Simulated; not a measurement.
# Sr2Au2Te2, r2SCAN with spin-orbit coupling: a self-consistent calculation at fixed positions

Program: an electronic-structure code (development build), plane waves with its own PAW datasets. The cell is a known structure type with other elements put in, then strained and with its atoms displaced. It was generated, and needn't be a real material.

## Input

Lengths are in Å, energies in eV and positions fractional. Keys for the starting density, mixing and convergence are left out.

```yaml
crystal:
  lattice:
    - [5.725424, -0.052604, 0.329378]
    - [-0.045117, 4.964523, -0.126447]
    - [0.380341, -0.170241, 6.932794]
  atoms:
    - { symbol: Sr, position: [0.264152, 0.493972, 0.703764] }
    - { symbol: Sr, position: [0.753148, 0.490247, 0.29868] }
    - { symbol: Au, position: [0.995684, 0.003941, 0.002972] }
    - { symbol: Au, position: [0.501103, 0.983764, 0.001311] }
    - { symbol: Te, position: [0.243233, 0.99255, 0.291245] }
    - { symbol: Te, position: [0.752468, 0.997088, 0.710821] }
kpoints:
  mp_grid: { grid: [3, 4, 3], shift: [0.0, 0.0, 0.5] }
magnetization:
  noncollinear: true
  spin_orbit: true
scf:
  occupations: { method: fermi_dirac }
hamiltonian:
  pseudopotentials: { kind: paw_fr }
  xc: r2scan
basis:
  ecutwfc: 500
```

## Result

- Free energy: -47348.8392 eV per cell, -7891.4732 eV per atom (its zero depends on the PAW datasets)
- Energy extrapolated to zero smearing: -47348.7791 eV per cell
- Valence electrons: 90
- k-points at the start of the run: 19
- Spin: spinor wavefunctions, with every site's spin moment under 0.01 μB

Electrons near each atom are the smooth valence density's integral over a sphere (radii in Å: Sr 1.40, Au 1.40, Te 1.40). The spheres may overlap, only waves up to 11 Å⁻¹ are summed, and the values aren't ionic charges.

| Atom | Electrons |
|---|---|
| Sr 1 | 7.94 |
| Sr 2 | 7.94 |
| Au 3 | 17.99 |
| Au 4 | 18.27 |
| Te 5 | 14.35 |
| Te 6 | 14.36 |

Long-wave Fourier components of the smooth valence density, as its integral over the cell times exp(-iG·r), in electrons:

| h k l | d, Å | Re | Im |
|---|---|---|---|
| 0 0 1 | 6.893 | 22.6 | -0.39 |
| 1 0 0 | 5.698 | 0.31 | 0.60 |
| 0 1 0 | 4.960 | 43.2 | 1.36 |
| 1 0 1 | 4.654 | -11.3 | -0.63 |
| 1 0 -1 | 4.170 | 11.0 | 1.67 |
| 0 1 -1 | 4.122 | 26.5 | 1.46 |
| 0 1 1 | 3.936 | 26.2 | 0.69 |
| 1 -1 0 | 3.768 | 0.67 | 2.21 |
| 1 1 0 | 3.715 | 1.53 | -1.26 |
| 1 -1 1 | 3.471 | -30.5 | 3.66 |
| 0 0 2 | 3.447 | -0.99 | -0.33 |
| 1 1 1 | 3.321 | -29.7 | -1.99 |
| 1 1 -1 | 3.222 | 28.2 | -0.02 |
| 1 -1 -1 | 3.162 | 27.9 | 0.99 |

This state isn't known to be the ground state.
